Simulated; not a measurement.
# BeSe, BLYP: a self-consistent calculation at fixed positions

Program: an electronic-structure code (development build), plane waves with its own PAW datasets. The cell matches entry 9008837 of the Crystallography Open Database, at 0.997 times its volume per atom.

## Input

Lengths are in Å, energies in eV and positions fractional. Keys for the starting density, mixing and convergence are left out.

```yaml
crystal:
  lattice:
    - [0.0, 2.53199796, 2.53199796]
    - [2.53199796, 0.0, 2.53199796]
    - [2.53199796, 2.53199796, 0.0]
  atoms:
    - { symbol: Be, position: [0.0, 0.0, 0.0] }
    - { symbol: Se, position: [0.25, 0.25, 0.25] }
kpoints:
  mp_grid: { grid: [6, 6, 6], shift: [0.0, 0.0, 0.0] }
magnetization:
  spin_polarized: false
scf:
  occupations: { method: gaussian, width: 0.1744 }
  lower_state_search: "off"
hamiltonian:
  pseudopotentials: { kind: paw }
  xc: blyp
basis:
  ecutwfc: 420
```

## Result

- Free energy: -5574.7902 eV per cell, -2787.3951 eV per atom (its zero depends on the PAW datasets)
- Energy extrapolated to zero smearing: -5574.7902 eV per cell
- Valence electrons: 18
- k-points at the start of the run: 16
- Spin: not polarised

Electrons near each atom are the smooth valence density's integral over a sphere (radii in Å: Be 1.31, Se 1.40). The spheres may overlap, only waves up to 11 Å⁻¹ are summed, and the values aren't ionic charges.

| Atom | Electrons |
|---|---|
| Be 1 | 2.29 |
| Se 2 | 15.36 |

Long-wave Fourier components of the smooth valence density, as its integral over the cell times exp(-iG·r), in electrons:

| h k l | d, Å | Re | Im |
|---|---|---|---|
| 0 0 1 | 2.924 | 0.55 | -10.8 |
| 0 1 0 | 2.924 | 0.55 | -10.8 |
| 1 0 0 | 2.924 | 0.55 | -10.8 |
| 1 1 1 | 2.924 | 0.55 | 10.8 |
| 0 1 1 | 2.532 | -9.35 | 0.00 |
| 1 0 1 | 2.532 | -9.35 | 0.00 |
| 1 1 0 | 2.532 | -9.35 | 0.00 |
| 1 -1 0 | 1.790 | 6.90 | 0.00 |
| 0 1 -1 | 1.790 | 6.90 | 0.00 |
| 1 0 -1 | 1.790 | 6.90 | 0.00 |
| 1 1 2 | 1.790 | 6.90 | 0.00 |
| 1 2 1 | 1.790 | 6.90 | 0.00 |
| 2 1 1 | 1.790 | 6.90 | 0.00 |
| 0 1 2 | 1.527 | -0.11 | 5.68 |

This state isn't known to be the ground state.
